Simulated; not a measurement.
# V2Te2, PBE +U: a self-consistent calculation at fixed positions

Program: an electronic-structure code (development build), plane waves with its own PAW datasets. The cell is a known structure type with other elements put in, at an estimated volume. It was generated, and needn't be a real material.

## Input

Lengths are in Å, energies in eV and positions fractional. Keys for the starting density, mixing and convergence are left out.

```yaml
crystal:
  lattice:
    - [3.10456904, 3.10456904, 0.0]
    - [-3.10456904, 3.10456904, 0.0]
    - [0.0, 0.0, 6.20913809]
  atoms:
    - { symbol: V, position: [0.0, 0.0, 0.0], spin: 3.0 }
    - { symbol: V, position: [0.5, 0.5, 0.5], spin: 3.0 }
    - { symbol: Te, position: [0.5, 0.0, 0.25] }
    - { symbol: Te, position: [0.0, 0.5, 0.75] }
kpoints:
  mp_grid: { grid: [4, 4, 3], shift: [0.0, 0.0, 0.0] }
magnetization:
  spin_polarized: true
scf:
  occupations: { method: fermi_dirac }
hamiltonian:
  pseudopotentials: { kind: paw }
  xc: pbe
  hubbard:
    projectors: all-electron-ortho-atomic
    sites: [{ species: V, l: d, u_eff: 3.88 }]
basis:
  ecutwfc: 420
```

## Result

- Free energy: -19780.2446 eV per cell, -4945.0611 eV per atom (its zero depends on the PAW datasets)
- Energy extrapolated to zero smearing: -19780.2394 eV per cell
- Valence electrons: 58
- k-points at the start of the run: 26 (the crystal's symmetry wasn't imposed)
- Spin: collinear
- Total spin moment of the cell: about 6.0 μB

Electrons near each atom are the smooth valence density's integral over a sphere (radii in Å: V 1.40, Te 1.40). The spheres may overlap, only waves up to 11 Å⁻¹ are summed, and the values aren't ionic charges. The spin moments are the program's own, from other spheres that don't overlap.

| Atom | Electrons | Spin moment, μB |
|---|---|---|
| V 1 | 11.90 | 2.62 |
| V 2 | 11.90 | 2.62 |
| Te 3 | 14.36 | -0.09 |
| Te 4 | 14.36 | -0.09 |

Long-wave Fourier components of the smooth valence density, as the integral over the cell of the density times exp(-iG·r), in electrons:

| h k l | d, Å | Re | Im |
|---|---|---|---|
| 1 0 0 | 4.391 | 0.00 | 0.11 |
| 0 1 1 | 3.585 | 18.6 | -21.7 |
| 0 1 -1 | 3.585 | 18.6 | 21.7 |
| 1 0 1 | 3.585 | 18.5 | 21.8 |
| 1 0 -1 | 3.585 | 18.5 | -21.8 |
| 0 0 2 | 3.105 | -2.32 | 0.10 |
| 1 1 0 | 3.105 | -2.33 | 0.00 |
| 1 -1 0 | 3.105 | -2.33 | 0.00 |
| 1 1 1 | 2.777 | -0.07 | 0.06 |
| 1 1 -1 | 2.777 | 0.07 | 0.06 |
| 1 -1 1 | 2.777 | -0.07 | 0.06 |
| 1 -1 -1 | 2.777 | 0.07 | 0.06 |
| 1 0 2 | 2.535 | -0.07 | 0.05 |
| 1 0 -2 | 2.535 | 0.07 | 0.05 |

This state isn't known to be the ground state.
